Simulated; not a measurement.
# Lu2Cl2O4H4, r2SCAN: a self-consistent calculation at fixed positions

Program: an electronic-structure code (development build), plane waves with its own PAW datasets. The cell is strained, with displaced atoms. It was generated, and needn't be a real material.

## Input

Lengths are in Å, energies in eV and positions fractional. Keys for the starting density, mixing and convergence are left out.

```yaml
crystal:
  lattice:
    - [6.173433, -0.078352, -0.043642]
    - [-0.044515, 3.63365, 0.084104]
    - [-1.728173, 0.172915, 6.006288]
  atoms:
    - { symbol: Lu, position: [0.278491, 0.228814, 0.115061] }
    - { symbol: Lu, position: [0.708044, 0.767451, 0.890555] }
    - { symbol: Cl, position: [0.231457, 0.761374, 0.428047] }
    - { symbol: Cl, position: [0.767799, 0.230961, 0.56029] }
    - { symbol: O, position: [0.085485, 0.734033, 0.909361] }
    - { symbol: O, position: [0.871799, 0.246286, 0.075562] }
    - { symbol: H, position: [0.1352, 0.767832, 0.777928] }
    - { symbol: H, position: [0.861719, 0.290879, 0.223663] }
    - { symbol: O, position: [0.537694, 0.74105, 0.150506] }
    - { symbol: O, position: [0.453653, 0.271353, 0.827505] }
    - { symbol: H, position: [0.63892, 0.723982, 0.28561] }
    - { symbol: H, position: [0.3631, 0.280867, 0.714829] }
kpoints:
  mp_grid: { grid: [3, 5, 3], shift: [0.0, 0.0, 0.0] }
magnetization:
  spin_polarized: false
scf:
  occupations: { method: gaussian, width: 0.0836 }
  lower_state_search: "off"
hamiltonian:
  pseudopotentials: { kind: paw }
  xc: r2scan
basis:
  ecutwfc: 500
```

## Result

- Free energy: -34006.9664 eV per cell, -2833.9139 eV per atom (its zero depends on the PAW datasets)
- Energy extrapolated to zero smearing: -34006.9664 eV per cell
- Valence electrons: 92
- k-points at the start of the run: 23
- Spin: not polarised

Electrons near each atom are the smooth valence density's integral over a sphere (radii in Å: Lu 1.40, Cl 1.28, O 0.95, H 0.66). The spheres may overlap, only waves up to 11 Å⁻¹ are summed, and the values aren't ionic charges.

| Atom | Electrons |
|---|---|
| Lu 1 | 22.81 |
| Lu 2 | 22.99 |
| Cl 3 | 6.31 |
| Cl 4 | 6.29 |
| O 5 | 5.94 |
| O 6 | 5.95 |
| H 7 | 1.08 |
| H 8 | 1.05 |
| O 9 | 6.02 |
| O 10 | 6.14 |
| H 11 | 1.26 |
| H 12 | 1.78 |

Long-wave Fourier components of the smooth valence density, as its integral over the cell times exp(-iG·r), in electrons:

| h k l | d, Å | Re | Im |
|---|---|---|---|
| 0 0 1 | 5.989 | 38.5 | -0.07 |
| 1 0 0 | 5.920 | -10.5 | 0.55 |
| 1 0 -1 | 4.971 | 17.1 | 1.75 |
| 1 0 1 | 3.718 | -26.1 | 0.56 |
| 0 1 0 | 3.630 | 3.82 | 0.08 |
| 0 1 1 | 3.172 | -14.5 | 0.08 |
| 1 -1 0 | 3.109 | 23.0 | 0.78 |
| 1 1 0 | 3.080 | -23.4 | -0.65 |
| 1 0 -2 | 3.041 | 27.7 | 2.63 |
| 0 1 -1 | 3.040 | 17.9 | 1.64 |
| 2 0 -1 | 3.014 | -20.5 | -4.41 |
| 1 -1 -1 | 3.002 | 23.3 | 0.75 |
| 0 0 2 | 2.994 | 8.96 | 0.09 |
| 2 0 0 | 2.960 | -27.9 | -1.66 |

This state isn't known to be the ground state.
